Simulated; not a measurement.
# Ge2Cd6, PBEsol: a self-consistent calculation at fixed positions

Program: an electronic-structure code (development build), plane waves with its own PAW datasets. The cell is a known structure type with other elements put in, then strained and with its atoms displaced. It was generated, and needn't be a real material.

## Input

Lengths are in Å, energies in eV and positions fractional. Keys for the starting density, mixing and convergence are left out.

```yaml
crystal:
  lattice:
    - [4.923422, 3.977833, 0.011436]
    - [4.980885, -4.049022, 0.024257]
    - [-0.021357, 0.009504, -5.852795]
  atoms:
    - { symbol: Ge, position: [0.766192, 0.241884, 0.726906] }
    - { symbol: Ge, position: [0.219784, 0.758061, 0.266518] }
    - { symbol: Cd, position: [0.4961, 0.495795, 0.989017] }
    - { symbol: Cd, position: [0.493151, 0.510788, 0.508864] }
    - { symbol: Cd, position: [0.321837, 0.020337, 0.75228] }
    - { symbol: Cd, position: [0.682016, 0.960891, 0.251905] }
    - { symbol: Cd, position: [0.020793, 0.307029, 0.23676] }
    - { symbol: Cd, position: [0.973717, 0.675498, 0.738611] }
kpoints:
  mp_grid: { grid: [3, 3, 3], shift: [0.0, 0.0, 0.0] }
magnetization:
  spin_polarized: false
scf:
  occupations: { method: cold, width: 0.0502 }
  lower_state_search: "off"
hamiltonian:
  pseudopotentials: { kind: paw }
  xc: pbesol
basis:
  ecutwfc: 420
```

## Result

- Free energy: -57607.6106 eV per cell, -7200.9513 eV per atom (its zero depends on the PAW datasets)
- Energy extrapolated to zero smearing: -57607.6096 eV per cell
- Valence electrons: 148
- k-points at the start of the run: 14
- Spin: not polarised

Electrons near each atom are the smooth valence density's integral over a sphere (radii in Å: Ge 1.40, Cd 1.40). The spheres may overlap, only waves up to 11 Å⁻¹ are summed, and the values aren't ionic charges.

| Atom | Electrons |
|---|---|
| Ge 1 | 12.69 |
| Ge 2 | 12.65 |
| Cd 3 | 18.77 |
| Cd 4 | 18.86 |
| Cd 5 | 18.52 |
| Cd 6 | 18.53 |
| Cd 7 | 18.51 |
| Cd 8 | 18.53 |

Long-wave Fourier components of the smooth valence density, as its integral over the cell times exp(-iG·r), in electrons:

| h k l | d, Å | Re | Im |
|---|---|---|---|
| 0 1 0 | 6.280 | -13.8 | 2.02 |
| 1 0 0 | 6.192 | -12.0 | -0.25 |
| 0 0 1 | 5.853 | -2.85 | 2.16 |
| 1 1 0 | 4.952 | 19.8 | -0.74 |
| 0 1 -1 | 4.297 | 0.87 | -0.13 |
| 0 1 1 | 4.266 | -0.99 | -6.69 |
| 1 0 -1 | 4.258 | -2.43 | 2.50 |
| 1 0 1 | 4.249 | 2.00 | -4.35 |
| 1 -1 0 | 4.013 | -6.54 | 1.62 |
| 1 1 -1 | 3.794 | -3.68 | -2.51 |
| 1 1 1 | 3.767 | -1.62 | 0.00 |
| 1 -1 1 | 3.315 | 53.7 | -1.17 |
| 1 -1 -1 | 3.305 | -48.5 | 1.55 |
| 0 2 0 | 3.140 | 14.9 | -0.16 |

This state isn't known to be the ground state.
